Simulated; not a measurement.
# Si2Dy, PBE: a self-consistent calculation at fixed positions

Program: an electronic-structure code (development build), plane waves with its own PAW datasets. The cell matches entry 4343677 of the Crystallography Open Database, at 0.995 times its volume per atom.

## Input

Lengths are in Å, energies in eV and positions fractional. Keys for the starting density, mixing and convergence are left out.

```yaml
crystal:
  lattice:
    - [3.822913, 0.0, 0.0]
    - [-1.911456, 3.310742, 0.0]
    - [0.0, 0.0, 4.112376]
  atoms:
    - { symbol: Si, position: [0.3333, 0.6667, 0.5] }
    - { symbol: Si, position: [0.6666, 0.3333, 0.5] }
    - { symbol: Dy, position: [0.0, 0.0, 0.0] }
kpoints:
  mp_grid: { grid: [5, 5, 5], shift: [0.0, 0.0, 0.0] }
magnetization:
  spin_polarized: false
scf:
  occupations: { method: fermi_dirac, width: 0.0158 }
  lower_state_search: "off"
hamiltonian:
  pseudopotentials: { kind: paw }
  xc: pbe
basis:
  ecutwfc: 420
```

## Result

- Free energy: -11874.6402 eV per cell, -3958.2134 eV per atom (its zero depends on the PAW datasets)
- Energy extrapolated to zero smearing: -11874.6187 eV per cell
- Valence electrons: 28
- k-points at the start of the run: 27
- Spin: not polarised

Electrons near each atom are the smooth valence density's integral over a sphere (radii in Å: Si 1.40, Dy 1.40). The spheres may overlap, only waves up to 11 Å⁻¹ are summed, and the values aren't ionic charges.

| Atom | Electrons |
|---|---|
| Si 1 | 3.95 |
| Si 2 | 3.95 |
| Dy 3 | 18.05 |

Long-wave Fourier components of the smooth valence density, as the integral over the cell of the density times exp(-iG·r), in electrons:

| h k l | d, Å | Re | Im |
|---|---|---|---|
| 0 0 1 | 4.112 | 11.2 | 0.00 |
| 0 1 0 | 3.311 | 12.1 | 0.00 |
| 1 0 0 | 3.311 | 12.1 | 0.00 |
| 1 -1 0 | 3.311 | 12.1 | 0.00 |
| 0 1 1 | 2.579 | 11.9 | 0.00 |
| 0 1 -1 | 2.579 | 11.9 | 0.00 |
| 1 0 1 | 2.579 | 11.9 | 0.00 |
| 1 0 -1 | 2.579 | 11.9 | 0.00 |
| 1 -1 1 | 2.579 | 11.9 | 0.00 |
| 1 -1 -1 | 2.579 | 11.9 | 0.00 |
| 0 0 2 | 2.056 | 9.09 | 0.00 |
| 1 1 0 | 1.911 | 8.04 | 0.00 |
| 1 -2 0 | 1.911 | 8.04 | 0.00 |
| 2 -1 0 | 1.911 | 8.04 | 0.00 |

This state isn't known to be the ground state. Spin polarisation was switched off, and a magnetic state may lie much lower.
